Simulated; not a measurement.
# Ca2Bi4, r2SCAN: a self-consistent calculation at fixed positions

Program: an electronic-structure code (development build), plane waves with its own PAW datasets. The cell is strained, with displaced atoms. It was generated, and needn't be a real material.

## Input

Lengths are in Å, energies in eV and positions fractional. Keys for the starting density, mixing and convergence are left out.

```yaml
crystal:
  lattice:
    - [4.797716, 0.137928, 0.037059]
    - [2.148242, -8.790041, -0.121885]
    - [-0.036394, -0.075891, -4.579844]
  atoms:
    - { symbol: Ca, position: [0.136028, 0.776724, 0.63604] }
    - { symbol: Ca, position: [0.954763, 0.234209, 0.359296] }
    - { symbol: Bi, position: [0.409146, 0.105662, 0.613674] }
    - { symbol: Bi, position: [0.570464, 0.868578, 0.190931] }
    - { symbol: Bi, position: [0.701864, 0.488928, 0.702377] }
    - { symbol: Bi, position: [0.178175, 0.473834, 0.263892] }
kpoints:
  mp_grid: { grid: [4, 2, 4], shift: [0.5, 0.0, 0.5] }
magnetization:
  spin_polarized: false
scf:
  occupations: { method: cold, width: 0.1425 }
  lower_state_search: "off"
hamiltonian:
  pseudopotentials: { kind: paw }
  xc: r2scan
basis:
  ecutwfc: 500
```

## Result

- Free energy: -53288.0293 eV per cell, -8881.3382 eV per atom (its zero depends on the PAW datasets)
- Energy extrapolated to zero smearing: -53288.0247 eV per cell
- Valence electrons: 80
- k-points at the start of the run: 16
- Spin: not polarised

Electrons near each atom are the smooth valence density's integral over a sphere (radii in Å: Ca 1.40, Bi 1.40). The spheres may overlap, only waves up to 11 Å⁻¹ are summed, and the values aren't ionic charges.

| Atom | Electrons |
|---|---|
| Ca 1 | 8.37 |
| Ca 2 | 8.80 |
| Bi 3 | 13.03 |
| Bi 4 | 12.88 |
| Bi 5 | 12.91 |
| Bi 6 | 12.97 |

Long-wave Fourier components of the smooth valence density, as its integral over the cell times exp(-iG·r), in electrons:

| h k l | d, Å | Re | Im |
|---|---|---|---|
| 0 1 0 | 8.845 | -4.74 | -1.68 |
| 1 0 0 | 4.692 | -6.02 | -4.20 |
| 0 0 1 | 4.578 | -18.2 | -3.73 |
| 1 1 0 | 4.560 | -14.7 | -7.45 |
| 0 2 0 | 4.422 | 8.85 | 6.24 |
| 0 1 1 | 4.119 | -0.94 | 7.51 |
| 0 1 -1 | 4.014 | -0.77 | 8.39 |
| 1 -1 0 | 3.826 | -12.2 | 1.44 |
| 1 2 0 | 3.620 | -15.6 | 2.56 |
| 1 0 -1 | 3.314 | 1.47 | 10.4 |
| 1 0 1 | 3.241 | -7.68 | -0.27 |
| 1 1 -1 | 3.240 | -6.26 | -10.3 |
| 0 2 1 | 3.232 | 15.2 | 10.7 |
| 1 1 1 | 3.222 | 2.92 | 13.3 |

This state isn't known to be the ground state.
